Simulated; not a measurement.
# Ba4Bi4Zn2, PBE: a self-consistent calculation at fixed positions

Program: an electronic-structure code (development build), plane waves with its own PAW datasets. The cell is strained, with displaced atoms. It was generated, and needn't be a real material.

## Input

Lengths are in Å, energies in eV and positions fractional. Keys for the starting density, mixing and convergence are left out.

```yaml
crystal:
  lattice:
    - [0.01239, 0.02892, 6.862116]
    - [7.016418, -3.569892, 3.428727]
    - [7.026076, 3.613275, -3.403691]
  atoms:
    - { symbol: Ba, position: [0.328255, 0.04724, 0.697424] }
    - { symbol: Ba, position: [0.736636, 0.908423, 0.348147] }
    - { symbol: Ba, position: [0.193155, 0.655017, 0.069923] }
    - { symbol: Ba, position: [0.810594, 0.350107, 0.928324] }
    - { symbol: Bi, position: [0.343904, 0.797676, 0.436835] }
    - { symbol: Bi, position: [0.718746, 0.151827, 0.617714] }
    - { symbol: Bi, position: [0.233407, 0.405015, 0.840457] }
    - { symbol: Bi, position: [0.771836, 0.621238, 0.140626] }
    - { symbol: Zn, position: [0.262895, 0.474488, 0.502603] }
    - { symbol: Zn, position: [0.766676, 0.497652, 0.494652] }
kpoints:
  mp_grid: { grid: [4, 3, 3], shift: [0.5, 0.0, 0.5] }
magnetization:
  spin_polarized: false
scf:
  occupations: { method: fermi_dirac }
  lower_state_search: "off"
hamiltonian:
  pseudopotentials: { kind: paw }
  xc: pbe
basis:
  ecutwfc: 420
```

## Result

- Free energy: -80029.0714 eV per cell, -8002.9071 eV per atom (its zero depends on the PAW datasets)
- Energy extrapolated to zero smearing: -80029.0544 eV per cell
- Valence electrons: 124
- k-points at the start of the run: 18
- Spin: not polarised

Electrons near each atom are the smooth valence density's integral over a sphere (radii in Å: Ba 1.40, Bi 1.40, Zn 1.40). The spheres may overlap, only waves up to 11 Å⁻¹ are summed, and the values aren't ionic charges.

| Atom | Electrons |
|---|---|
| Ba 1 | 7.42 |
| Ba 2 | 7.39 |
| Ba 3 | 7.40 |
| Ba 4 | 7.39 |
| Bi 5 | 13.00 |
| Bi 6 | 13.01 |
| Bi 7 | 12.99 |
| Bi 8 | 13.05 |
| Zn 9 | 11.22 |
| Zn 10 | 11.18 |

Long-wave Fourier components of the smooth valence density, as its integral over the cell times exp(-iG·r), in electrons:

| h k l | d, Å | Re | Im |
|---|---|---|---|
| 0 1 1 | 7.021 | 23.2 | 2.07 |
| 0 0 1 | 6.431 | -21.3 | 5.52 |
| 0 1 0 | 6.399 | -25.6 | 3.61 |
| 1 1 0 | 6.174 | -4.84 | 1.59 |
| 1 0 -1 | 6.157 | 1.56 | 1.43 |
| 1 0 0 | 4.992 | -4.69 | 2.38 |
| 1 1 -1 | 4.951 | -0.75 | -1.45 |
| 1 1 1 | 4.082 | -19.8 | 2.64 |
| 1 -1 -1 | 4.055 | 17.9 | -1.09 |
| 1 0 -2 | 4.049 | -19.6 | 0.23 |
| 1 2 0 | 4.043 | 23.1 | -1.31 |
| 0 1 2 | 3.937 | -20.3 | 2.21 |
| 0 2 1 | 3.915 | -16.3 | 1.46 |
| 1 2 1 | 3.873 | -4.33 | -1.33 |

This state isn't known to be the ground state.
